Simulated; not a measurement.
# Pr3Hg4, PBE: a self-consistent calculation at fixed positions

Program: an electronic-structure code (development build), plane waves with its own PAW datasets. The cell is a crystal's, with a point defect. It was generated, and needn't be a real material.

## Input

Lengths are in Å, energies in eV and positions fractional. Keys for the starting density, mixing and convergence are left out.

```yaml
crystal:
  lattice:
    - [7.702368, 3.851544, -0.036014]
    - [0.073112, 7.556864, -0.01223]
    - [-0.014949, -0.006115, 3.739236]
  atoms:
    - { symbol: Pr, position: [0.251133, 0.61287, 0.475634] }
    - { symbol: Pr, position: [0.750768, 0.370998, 0.473809] }
    - { symbol: Pr, position: [0.744567, 0.861101, 0.481507] }
    - { symbol: Hg, position: [0.983228, 0.008779, 0.962981] }
    - { symbol: Hg, position: [0.00957, 0.490828, 0.992699] }
    - { symbol: Hg, position: [0.497996, 0.265607, 0.956667] }
    - { symbol: Hg, position: [0.511996, 0.73831, 0.980863] }
kpoints:
  mp_grid: { grid: [3, 3, 5], shift: [0.0, 0.0, 0.5] }
magnetization:
  spin_polarized: false
scf:
  occupations: { method: fermi_dirac }
  lower_state_search: "off"
hamiltonian:
  pseudopotentials: { kind: paw }
  xc: pbe
basis:
  ecutwfc: 420
```

## Result

- Free energy: -76057.5001 eV per cell, -10865.3572 eV per atom (its zero depends on the PAW datasets)
- Energy extrapolated to zero smearing: -76056.7370 eV per cell
- Valence electrons: 119
- k-points at the start of the run: 23
- Spin: not polarised

Electrons near each atom are the smooth valence density's integral over a sphere (radii in Å: Pr 1.40, Hg 1.40). The spheres may overlap, only waves up to 11 Å⁻¹ are summed, and the values aren't ionic charges.

| Atom | Electrons |
|---|---|
| Pr 1 | 10.40 |
| Pr 2 | 10.43 |
| Pr 3 | 10.41 |
| Hg 4 | 18.61 |
| Hg 5 | 18.61 |
| Hg 6 | 18.64 |
| Hg 7 | 18.63 |

Long-wave Fourier components of the smooth valence density, as its integral over the cell times exp(-iG·r), in electrons:

| h k l | d, Å | Re | Im |
|---|---|---|---|
| 1 0 0 | 7.665 | -0.49 | 13.1 |
| 1 1 0 | 6.829 | 7.78 | 8.12 |
| 0 1 0 | 6.726 | -11.7 | 5.34 |
| 2 1 0 | 4.271 | 6.90 | -2.70 |
| 1 -1 0 | 4.196 | -1.07 | 10.2 |
| 2 0 0 | 3.832 | 36.2 | -0.85 |
| 1 2 0 | 3.778 | 36.7 | -3.89 |
| 0 0 1 | 3.739 | 35.9 | 6.59 |
| 2 2 0 | 3.415 | 1.05 | -2.57 |
| 1 0 -1 | 3.371 | -0.04 | -3.43 |
| 0 2 0 | 3.363 | -0.20 | 6.98 |
| 1 0 1 | 3.350 | 0.85 | -6.43 |
| 1 1 -1 | 3.288 | -1.19 | -5.95 |
| 1 1 1 | 3.271 | -4.57 | -1.93 |

This state isn't known to be the ground state.
